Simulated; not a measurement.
# Ca2Pd6O8, PBE: a self-consistent calculation at fixed positions

Program: an electronic-structure code (development build), plane waves with its own PAW datasets. The cell matches entry 1008075 of the Crystallography Open Database, at 0.992 times its volume per atom.

## Input

Lengths are in Å, energies in eV and positions fractional. Keys for the starting density, mixing and convergence are left out.

```yaml
crystal:
  lattice:
    - [5.732041, 0.0, 0.0]
    - [0.0, 5.732041, 0.0]
    - [0.0, 0.0, 5.732041]
  atoms:
    - { symbol: Ca, position: [0.0, 0.0, 0.0] }
    - { symbol: Ca, position: [0.5, 0.5, 0.5] }
    - { symbol: Pd, position: [0.25, 0.0, 0.5] }
    - { symbol: Pd, position: [0.5, 0.75, 0.0] }
    - { symbol: Pd, position: [0.75, 0.0, 0.5] }
    - { symbol: Pd, position: [0.5, 0.25, 0.0] }
    - { symbol: Pd, position: [0.0, 0.5, 0.75] }
    - { symbol: Pd, position: [0.0, 0.5, 0.25] }
    - { symbol: O, position: [0.25, 0.25, 0.25] }
    - { symbol: O, position: [0.25, 0.75, 0.75] }
    - { symbol: O, position: [0.75, 0.75, 0.25] }
    - { symbol: O, position: [0.75, 0.25, 0.75] }
    - { symbol: O, position: [0.75, 0.75, 0.75] }
    - { symbol: O, position: [0.75, 0.25, 0.25] }
    - { symbol: O, position: [0.25, 0.25, 0.75] }
    - { symbol: O, position: [0.25, 0.75, 0.25] }
kpoints:
  mp_grid: { grid: [3, 3, 3], shift: [0.0, 0.0, 0.0] }
magnetization:
  spin_polarized: false
scf:
  occupations: { method: fermi_dirac }
  lower_state_search: "off"
hamiltonian:
  pseudopotentials: { kind: paw }
  xc: pbe
basis:
  ecutwfc: 420
```

## Result

- Free energy: -50009.1479 eV per cell, -3125.5717 eV per atom (its zero depends on the PAW datasets)
- Energy extrapolated to zero smearing: -50009.0970 eV per cell
- Valence electrons: 176
- k-points at the start of the run: 4
- Spin: not polarised

Electrons near each atom are the smooth valence density's integral over a sphere (radii in Å: Ca 1.40, Pd 1.40, O 0.95). The spheres may overlap, only waves up to 11 Å⁻¹ are summed, and the values aren't ionic charges.

| Atom | Electrons |
|---|---|
| Ca 1 | 8.58 |
| Ca 2 | 8.58 |
| Pd 3 | 17.65 |
| Pd 4 | 17.65 |
| Pd 5 | 17.65 |
| Pd 6 | 17.65 |
| Pd 7 | 17.65 |
| Pd 8 | 17.65 |
| O 9 | 5.69 |
| O 10 | 5.69 |
| O 11 | 5.69 |
| O 12 | 5.69 |
| O 13 | 5.69 |
| O 14 | 5.69 |
| O 15 | 5.69 |
| O 16 | 5.69 |

Long-wave Fourier components of the smooth valence density, as its integral over the cell times exp(-iG·r), in electrons:

| h k l | d, Å | Re | Im |
|---|---|---|---|
| 0 1 1 | 4.053 | -13.9 | 0.00 |
| 0 1 -1 | 4.053 | -13.9 | 0.00 |
| 1 0 1 | 4.053 | -13.9 | 0.00 |
| 1 0 -1 | 4.053 | -13.9 | 0.00 |
| 1 1 0 | 4.053 | -13.9 | 0.00 |
| 1 -1 0 | 4.053 | -13.9 | 0.00 |
| 0 0 2 | 2.866 | -0.78 | 0.00 |
| 0 2 0 | 2.866 | -0.78 | 0.00 |
| 2 0 0 | 2.866 | -0.78 | 0.00 |
| 0 1 2 | 2.563 | 40.2 | 0.00 |
| 0 1 -2 | 2.563 | 40.2 | 0.00 |
| 0 2 1 | 2.563 | -40.2 | 0.00 |
| 0 2 -1 | 2.563 | -40.2 | 0.00 |
| 1 0 2 | 2.563 | -40.2 | 0.00 |

This state isn't known to be the ground state.
